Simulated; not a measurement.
# Ge4Mn4O12, PBE +U: a self-consistent calculation at fixed positions

Program: an electronic-structure code (development build), plane waves with its own PAW datasets. The cell is a known structure type with other elements put in, at an estimated volume. It was generated, and needn't be a real material.

## Input

Lengths are in Å, energies in eV and positions fractional. Keys for the starting density, mixing and convergence are left out.

```yaml
crystal:
  lattice:
    - [1.62813427, 2.82001571, 0.0]
    - [-1.62813529, 2.82001571, 11.91616574]
    - [3.25626956, 0.0, 11.91616574]
  atoms:
    - { symbol: Ge, position: [0.0, 0.0, 0.0], spin: 0.0 }
    - { symbol: Ge, position: [0.5, 0.5, 0.5], spin: 0.0 }
    - { symbol: Ge, position: [0.25, 0.75, 0.75], spin: 0.0 }
    - { symbol: Ge, position: [0.75, 0.25, 0.25], spin: 0.0 }
    - { symbol: Mn, position: [0.375, 0.95833, 0.29167], spin: 4.5 }
    - { symbol: Mn, position: [0.875, 0.45833, 0.79167], spin: 4.5 }
    - { symbol: Mn, position: [0.125, 0.54167, 0.20833], spin: -4.5 }
    - { symbol: Mn, position: [0.625, 0.04167, 0.70833], spin: -4.5 }
    - { symbol: O, position: [0.4575, 0.87583, 0.20917], spin: 0.0 }
    - { symbol: O, position: [0.9575, 0.37583, 0.70917], spin: 0.0 }
    - { symbol: O, position: [0.2075, 0.45917, 0.12583], spin: 0.0 }
    - { symbol: O, position: [0.7075, 0.95917, 0.62583], spin: 0.0 }
    - { symbol: O, position: [0.2925, 0.04083, 0.37417], spin: 0.0 }
    - { symbol: O, position: [0.7925, 0.54083, 0.87417], spin: 0.0 }
    - { symbol: O, position: [0.0425, 0.62417, 0.29083], spin: 0.0 }
    - { symbol: O, position: [0.5425, 0.12417, 0.79083], spin: 0.0 }
    - { symbol: O, position: [0.375, 0.625, 0.625], spin: 0.0 }
    - { symbol: O, position: [0.875, 0.125, 0.125], spin: 0.0 }
    - { symbol: O, position: [0.125, 0.875, 0.875], spin: 0.0 }
    - { symbol: O, position: [0.625, 0.375, 0.375], spin: 0.0 }
kpoints:
  mp_grid: { grid: [6, 4, 4], shift: [0.0, 0.0, 0.0] }
magnetization:
  spin_polarized: true
scf:
  occupations: { method: fermi_dirac }
hamiltonian:
  pseudopotentials: { kind: paw }
  xc: pbe
  hubbard:
    projectors: all-electron-ortho-atomic
    sites: [{ species: Mn, l: d, u: 7.64, j: 0.98 }]
total_charge: -1
basis:
  ecutwfc: 420
```

## Result

- Free energy: -39557.4073 eV per cell, -1977.8704 eV per atom (its zero depends on the PAW datasets)
- Energy extrapolated to zero smearing: -39557.2771 eV per cell
- Valence electrons: 189
- k-points at the start of the run: 34
- Spin: collinear
- Total spin moment of the cell: about 0.0 μB

Electrons near each atom are the smooth valence density's integral over a sphere (radii in Å: Ge 1.40, Mn 1.40, O 0.95). The spheres may overlap, only waves up to 11 Å⁻¹ are summed, and the values aren't ionic charges. The spin moments are the program's own, from other spheres that don't overlap.

| Atom | Electrons | Spin moment, μB |
|---|---|---|
| Ge 1 | 12.97 | 0.00 |
| Ge 2 | 12.97 | 0.00 |
| Ge 3 | 12.97 | 0.00 |
| Ge 4 | 12.97 | 0.00 |
| Mn 5 | 15.39 | 3.64 |
| Mn 6 | 15.39 | 3.64 |
| Mn 7 | 15.39 | -3.64 |
| Mn 8 | 15.39 | -3.64 |
| O 9 | 5.70 | -0.06 |
| O 10 | 5.70 | -0.06 |
| O 11 | 5.70 | 0.06 |
| O 12 | 5.70 | 0.06 |
| O 13 | 5.70 | -0.06 |
| O 14 | 5.70 | -0.06 |
| O 15 | 5.70 | 0.06 |
| O 16 | 5.70 | 0.06 |
| O 17 | 5.86 | -0.04 |
| O 18 | 5.86 | -0.04 |
| O 19 | 5.86 | 0.04 |
| O 20 | 5.86 | 0.04 |

Long-wave Fourier components of the smooth valence density, as its integral over the cell times exp(-iG·r), in electrons:

| h k l | d, Å | Re | Im |
|---|---|---|---|
| 0 2 2 | 5.958 | -5.07 | 0.00 |
| 0 4 4 | 2.979 | 78.1 | 0.00 |
| 1 0 1 | 2.820 | 17.5 | 0.00 |
| 1 1 0 | 2.820 | 17.5 | 0.00 |
| 0 1 -1 | 2.820 | 17.5 | 0.00 |
| 1 2 1 | 2.744 | -48.7 | 0.00 |
| 1 0 -1 | 2.744 | 48.7 | 0.00 |
| 1 1 2 | 2.744 | 48.7 | 0.00 |
| 1 -1 0 | 2.744 | -48.7 | 0.00 |
| 0 2 0 | 2.744 | 48.7 | 0.00 |
| 0 0 2 | 2.744 | -48.7 | 0.00 |
| 1 3 2 | 2.549 | 29.4 | 0.00 |
| 1 2 3 | 2.549 | 29.4 | 0.00 |
| 1 -2 -1 | 2.549 | 29.4 | 0.00 |

This state isn't known to be the ground state.
